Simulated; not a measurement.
# Mg2Sn4S8, r2SCAN: a self-consistent calculation at fixed positions

Program: an electronic-structure code (development build), plane waves with its own PAW datasets. The cell is a known structure type with other elements put in, at an estimated volume. It was generated, and needn't be a real material.

## Input

Lengths are in Å, energies in eV and positions fractional. Keys for the starting density, mixing and convergence are left out.

```yaml
crystal:
  lattice:
    - [0.0, 5.381147, 5.381147]
    - [5.381147, 0.0, 5.381147]
    - [5.381147, 5.381147, 0.0]
  atoms:
    - { symbol: Mg, position: [0.0, 0.0, 0.0] }
    - { symbol: Mg, position: [0.25, 0.25, 0.25] }
    - { symbol: Sn, position: [0.625, 0.625, 0.625] }
    - { symbol: Sn, position: [0.125, 0.625, 0.625] }
    - { symbol: Sn, position: [0.625, 0.625, 0.125] }
    - { symbol: Sn, position: [0.625, 0.125, 0.625] }
    - { symbol: S, position: [0.384, 0.384, 0.384] }
    - { symbol: S, position: [0.402, 0.866, 0.866] }
    - { symbol: S, position: [0.384, 0.384, 0.848] }
    - { symbol: S, position: [0.866, 0.402, 0.866] }
    - { symbol: S, position: [0.848, 0.384, 0.384] }
    - { symbol: S, position: [0.866, 0.866, 0.866] }
    - { symbol: S, position: [0.384, 0.848, 0.384] }
    - { symbol: S, position: [0.866, 0.866, 0.402] }
kpoints:
  mp_grid: { grid: [3, 3, 3], shift: [0.0, 0.0, 0.0] }
magnetization:
  spin_polarized: false
scf:
  occupations: { method: fermi_dirac }
  lower_state_search: "off"
hamiltonian:
  pseudopotentials: { kind: paw }
  xc: r2scan
basis:
  ecutwfc: 500
```

## Result

- Free energy: -35262.6826 eV per cell, -2518.7630 eV per atom (its zero depends on the PAW datasets)
- Energy extrapolated to zero smearing: -35262.5522 eV per cell
- Valence electrons: 124
- k-points at the start of the run: 4
- Spin: not polarised

Electrons near each atom are the smooth valence density's integral over a sphere (radii in Å: Mg 1.40, Sn 1.40, S 1.32). The spheres may overlap, only waves up to 11 Å⁻¹ are summed, and the values aren't ionic charges.

| Atom | Electrons |
|---|---|
| Mg 1 | 8.93 |
| Mg 2 | 8.93 |
| Sn 3 | 12.26 |
| Sn 4 | 12.26 |
| Sn 5 | 12.26 |
| Sn 6 | 12.26 |
| S 7 | 5.43 |
| S 8 | 5.43 |
| S 9 | 5.43 |
| S 10 | 5.43 |
| S 11 | 5.43 |
| S 12 | 5.43 |
| S 13 | 5.43 |
| S 14 | 5.43 |

Long-wave Fourier components of the smooth valence density, as its integral over the cell times exp(-iG·r), in electrons:

| h k l | d, Å | Re | Im |
|---|---|---|---|
| 0 0 1 | 6.214 | -10.4 | 10.4 |
| 0 1 0 | 6.214 | -10.4 | 10.4 |
| 1 0 0 | 6.214 | -10.4 | 10.4 |
| 1 1 1 | 6.214 | -10.4 | -10.4 |
| 0 1 -1 | 3.805 | 15.7 | 0.00 |
| 1 0 -1 | 3.805 | 15.7 | 0.00 |
| 1 1 2 | 3.805 | 15.7 | 0.00 |
| 1 2 1 | 3.805 | 15.7 | 0.00 |
| 1 -1 0 | 3.805 | 15.7 | 0.00 |
| 2 1 1 | 3.805 | 15.7 | 0.00 |
| 0 1 2 | 3.245 | 19.0 | 19.0 |
| 0 2 1 | 3.245 | 19.0 | 19.0 |
| 1 0 2 | 3.245 | 19.0 | 19.0 |
| 1 1 -1 | 3.245 | 19.0 | -19.0 |

This state isn't known to be the ground state.
